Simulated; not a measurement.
# NiHg3Er2, PBE: a self-consistent calculation at fixed positions

Program: an electronic-structure code (development build), plane waves with its own PAW datasets. The cell is a crystal's, with a point defect. It was generated, and needn't be a real material.

## Input

Lengths are in Å, energies in eV and positions fractional. Keys for the starting density, mixing and convergence are left out.

```yaml
crystal:
  lattice:
    - [2.333736, 4.161349, 0.00451]
    - [-2.279664, 4.133872, 3.301376]
    - [2.363326, -4.17469, 3.408782]
  atoms:
    - { symbol: Ni, position: [0.295858, 0.421194, 0.036271] }
    - { symbol: Hg, position: [0.32999, 0.885283, 0.568611] }
    - { symbol: Hg, position: [0.737746, 0.044278, 0.451738] }
    - { symbol: Hg, position: [0.666887, 0.578909, 0.895055] }
    - { symbol: Er, position: [0.952417, 0.99455, 0.99264] }
    - { symbol: Er, position: [0.998599, 0.439121, 0.449526] }
kpoints:
  mp_grid: { grid: [5, 4, 4], shift: [0.5, 0.0, 0.5] }
magnetization:
  spin_polarized: false
scf:
  occupations: { method: fermi_dirac }
  lower_state_search: "off"
hamiltonian:
  pseudopotentials: { kind: paw }
  xc: pbe
basis:
  ecutwfc: 420
```

## Result

- Free energy: -71452.7491 eV per cell, -11908.7915 eV per atom (its zero depends on the PAW datasets)
- Energy extrapolated to zero smearing: -71452.1841 eV per cell
- Valence electrons: 122
- k-points at the start of the run: 40
- Spin: not polarised

Electrons near each atom are the smooth valence density's integral over a sphere (radii in Å: Ni 1.38, Hg 1.40, Er 1.40). The spheres may overlap, only waves up to 11 Å⁻¹ are summed, and the values aren't ionic charges.

| Atom | Electrons |
|---|---|
| Ni 1 | 17.37 |
| Hg 2 | 18.93 |
| Hg 3 | 18.87 |
| Hg 4 | 18.80 |
| Er 5 | 20.05 |
| Er 6 | 20.04 |

Long-wave Fourier components of the smooth valence density, as its integral over the cell times exp(-iG·r), in electrons:

| h k l | d, Å | Re | Im |
|---|---|---|---|
| 0 0 1 | 5.241 | -1.30 | 3.71 |
| 0 1 0 | 5.101 | 0.99 | 0.41 |
| 1 1 -1 | 4.158 | 1.33 | 6.56 |
| 1 0 0 | 4.067 | 12.9 | 5.55 |
| 0 1 -1 | 4.056 | -2.52 | -0.84 |
| 1 1 0 | 3.892 | 3.83 | -0.94 |
| 1 0 -1 | 3.883 | -0.89 | 9.27 |
| 0 1 1 | 3.354 | -26.6 | 1.06 |
| 1 1 -2 | 2.857 | -0.48 | 16.6 |
| 1 2 -1 | 2.814 | 2.07 | -10.6 |
| 1 0 1 | 2.802 | -3.65 | -10.6 |
| 1 -1 0 | 2.755 | 4.61 | 18.7 |
| 1 0 -2 | 2.626 | 43.1 | -10.7 |
| 0 0 2 | 2.621 | 54.1 | 12.1 |

This state isn't known to be the ground state.
